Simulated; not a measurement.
# Sn6Ti10, r2SCAN: a self-consistent calculation at fixed positions

Program: an electronic-structure code (development build), plane waves with its own PAW datasets. The cell matches entry 1541129 of the Crystallography Open Database, at 0.994 times its volume per atom.

## Input

Lengths are in Å, energies in eV and positions fractional. Keys for the starting density, mixing and convergence are left out.

```yaml
crystal:
  lattice:
    - [8.032836, 0.0, 0.0]
    - [-4.016418, 6.956642, 0.0]
    - [0.0, 0.0, 5.443047]
  atoms:
    - { symbol: Sn, position: [0.6, 0.0, 0.25] }
    - { symbol: Sn, position: [0.6, 0.6, 0.75] }
    - { symbol: Sn, position: [0.0, 0.6, 0.25] }
    - { symbol: Sn, position: [0.4, 0.0, 0.75] }
    - { symbol: Sn, position: [0.4, 0.4, 0.25] }
    - { symbol: Sn, position: [0.0, 0.4, 0.75] }
    - { symbol: Ti, position: [0.3333, 0.6667, 0.0] }
    - { symbol: Ti, position: [0.6666, 0.3333, 0.5] }
    - { symbol: Ti, position: [0.6667, 0.3333, 0.0] }
    - { symbol: Ti, position: [0.3334, 0.6667, 0.5] }
    - { symbol: Ti, position: [0.23, 0.0, 0.25] }
    - { symbol: Ti, position: [0.23, 0.23, 0.75] }
    - { symbol: Ti, position: [0.0, 0.23, 0.25] }
    - { symbol: Ti, position: [0.77, 0.0, 0.75] }
    - { symbol: Ti, position: [0.77, 0.77, 0.25] }
    - { symbol: Ti, position: [0.0, 0.77, 0.75] }
kpoints:
  mp_grid: { grid: [3, 3, 4], shift: [0.0, 0.0, 0.0] }
magnetization:
  spin_polarized: false
scf:
  occupations: { method: fermi_dirac, width: 0.014 }
  lower_state_search: "off"
hamiltonian:
  pseudopotentials: { kind: paw }
  xc: r2scan
basis:
  ecutwfc: 500
```

## Result

- Free energy: -61281.7349 eV per cell, -3830.1084 eV per atom (its zero depends on the PAW datasets)
- Energy extrapolated to zero smearing: -61281.7268 eV per cell
- Valence electrons: 204
- k-points at the start of the run: 14
- Spin: not polarised

Electrons near each atom are the smooth valence density's integral over a sphere (radii in Å: Sn 1.40, Ti 1.40). The spheres may overlap, only waves up to 11 Å⁻¹ are summed, and the values aren't ionic charges.

| Atom | Electrons |
|---|---|
| Sn 1 | 12.59 |
| Sn 2 | 12.59 |
| Sn 3 | 12.59 |
| Sn 4 | 12.59 |
| Sn 5 | 12.59 |
| Sn 6 | 12.59 |
| Ti 7 | 11.00 |
| Ti 8 | 11.00 |
| Ti 9 | 11.00 |
| Ti 10 | 11.00 |
| Ti 11 | 10.66 |
| Ti 12 | 10.66 |
| Ti 13 | 10.66 |
| Ti 14 | 10.66 |
| Ti 15 | 10.66 |
| Ti 16 | 10.66 |

Long-wave Fourier components of the smooth valence density, as its integral over the cell times exp(-iG·r), in electrons:

| h k l | d, Å | Re | Im |
|---|---|---|---|
| 0 1 0 | 6.957 | -10.0 | 0.00 |
| 1 0 0 | 6.957 | -10.0 | 0.00 |
| 1 -1 0 | 6.957 | -10.0 | 0.00 |
| 1 1 0 | 4.016 | -3.49 | 0.00 |
| 1 -2 0 | 4.016 | -3.49 | 0.00 |
| 2 -1 0 | 4.016 | -3.49 | 0.00 |
| 0 2 0 | 3.478 | -1.88 | 0.00 |
| 2 0 0 | 3.478 | -1.87 | 0.00 |
| 2 -2 0 | 3.478 | -1.87 | 0.00 |
| 1 1 1 | 3.232 | 10.5 | 0.00 |
| 1 1 -1 | 3.232 | -10.5 | 0.00 |
| 1 -2 1 | 3.232 | 10.5 | 0.00 |
| 1 -2 -1 | 3.232 | -10.5 | 0.00 |
| 2 -1 1 | 3.232 | -10.5 | 0.00 |

This state isn't known to be the ground state.
